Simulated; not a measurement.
# Tb4Cu4Sb8Si, PBE: a self-consistent calculation at fixed positions

Program: an electronic-structure code (development build), plane waves with its own PAW datasets. The cell is a crystal's, with a point defect. It was generated, and needn't be a real material.

## Input

Lengths are in Å, energies in eV and positions fractional. Keys for the starting density, mixing and convergence are left out.

```yaml
crystal:
  lattice:
    - [8.547511, -0.030924, -0.143131]
    - [-0.015462, 4.3005, -0.053015]
    - [-0.166256, -0.123161, 9.761715]
  atoms:
    - { symbol: Tb, position: [0.121234, 0.241897, 0.746317] }
    - { symbol: Tb, position: [0.631787, 0.252851, 0.750051] }
    - { symbol: Tb, position: [0.375436, 0.730122, 0.259472] }
    - { symbol: Tb, position: [0.872414, 0.735701, 0.25795] }
    - { symbol: Cu, position: [0.375715, 0.251507, 0.996478] }
    - { symbol: Cu, position: [0.875096, 0.245662, 0.001277] }
    - { symbol: Cu, position: [0.127851, 0.74615, 0.99937] }
    - { symbol: Cu, position: [0.622176, 0.750996, 0.007725] }
    - { symbol: Sb, position: [0.376283, 0.238046, 0.496729] }
    - { symbol: Sb, position: [0.87428, 0.24255, 0.504657] }
    - { symbol: Sb, position: [0.120287, 0.760939, 0.498521] }
    - { symbol: Sb, position: [0.630853, 0.73017, 0.497284] }
    - { symbol: Sb, position: [0.12759, 0.245682, 0.161265] }
    - { symbol: Sb, position: [0.627588, 0.243893, 0.161293] }
    - { symbol: Sb, position: [0.373613, 0.73329, 0.83214] }
    - { symbol: Sb, position: [0.872669, 0.743496, 0.834524] }
    - { symbol: Si, position: [0.610056, 0.237602, 0.401714] }
kpoints:
  mp_grid: { grid: [2, 4, 2], shift: [0.0, 0.5, 0.0] }
magnetization:
  spin_polarized: false
scf:
  occupations: { method: fermi_dirac }
  lower_state_search: "off"
hamiltonian:
  pseudopotentials: { kind: paw }
  xc: pbe
basis:
  ecutwfc: 420
```

## Result

- Free energy: -118772.1416 eV per cell, -6986.5966 eV per atom (its zero depends on the PAW datasets)
- Energy extrapolated to zero smearing: -118770.5190 eV per cell
- Valence electrons: 276
- k-points at the start of the run: 8
- Spin: not polarised

Electrons near each atom are the smooth valence density's integral over a sphere (radii in Å: Tb 1.40, Cu 1.40, Sb 1.40, Si 1.40). The spheres may overlap, only waves up to 11 Å⁻¹ are summed, and the values aren't ionic charges.

| Atom | Electrons |
|---|---|
| Tb 1 | 16.93 |
| Tb 2 | 16.95 |
| Tb 3 | 16.97 |
| Tb 4 | 16.96 |
| Cu 5 | 18.54 |
| Cu 6 | 18.56 |
| Cu 7 | 18.54 |
| Cu 8 | 18.56 |
| Sb 9 | 13.44 |
| Sb 10 | 13.35 |
| Sb 11 | 13.20 |
| Sb 12 | 13.57 |
| Sb 13 | 13.28 |
| Sb 14 | 13.49 |
| Sb 15 | 13.26 |
| Sb 16 | 13.27 |
| Si 17 | 4.45 |

Long-wave Fourier components of the smooth valence density, as its integral over the cell times exp(-iG·r), in electrons:

| h k l | d, Å | Re | Im |
|---|---|---|---|
| 0 0 1 | 9.755 | 41.2 | -2.30 |
| 1 0 0 | 8.544 | -2.03 | 3.59 |
| 1 0 -1 | 6.538 | -0.34 | -5.24 |
| 1 0 1 | 6.322 | 2.03 | 0.83 |
| 0 0 2 | 4.878 | 32.9 | 3.67 |
| 0 1 0 | 4.299 | -2.67 | -2.34 |
| 1 0 -2 | 4.299 | -1.61 | 2.51 |
| 2 0 0 | 4.272 | -1.71 | -1.92 |
| 1 0 2 | 4.175 | 0.04 | -2.58 |
| 0 1 -1 | 3.971 | -19.7 | -1.63 |
| 2 0 -1 | 3.963 | -16.7 | -0.03 |
| 0 1 1 | 3.898 | 17.4 | 1.12 |
| 2 0 1 | 3.865 | 15.2 | -0.53 |
| 1 -1 0 | 3.853 | 0.95 | -1.51 |

This state isn't known to be the ground state.
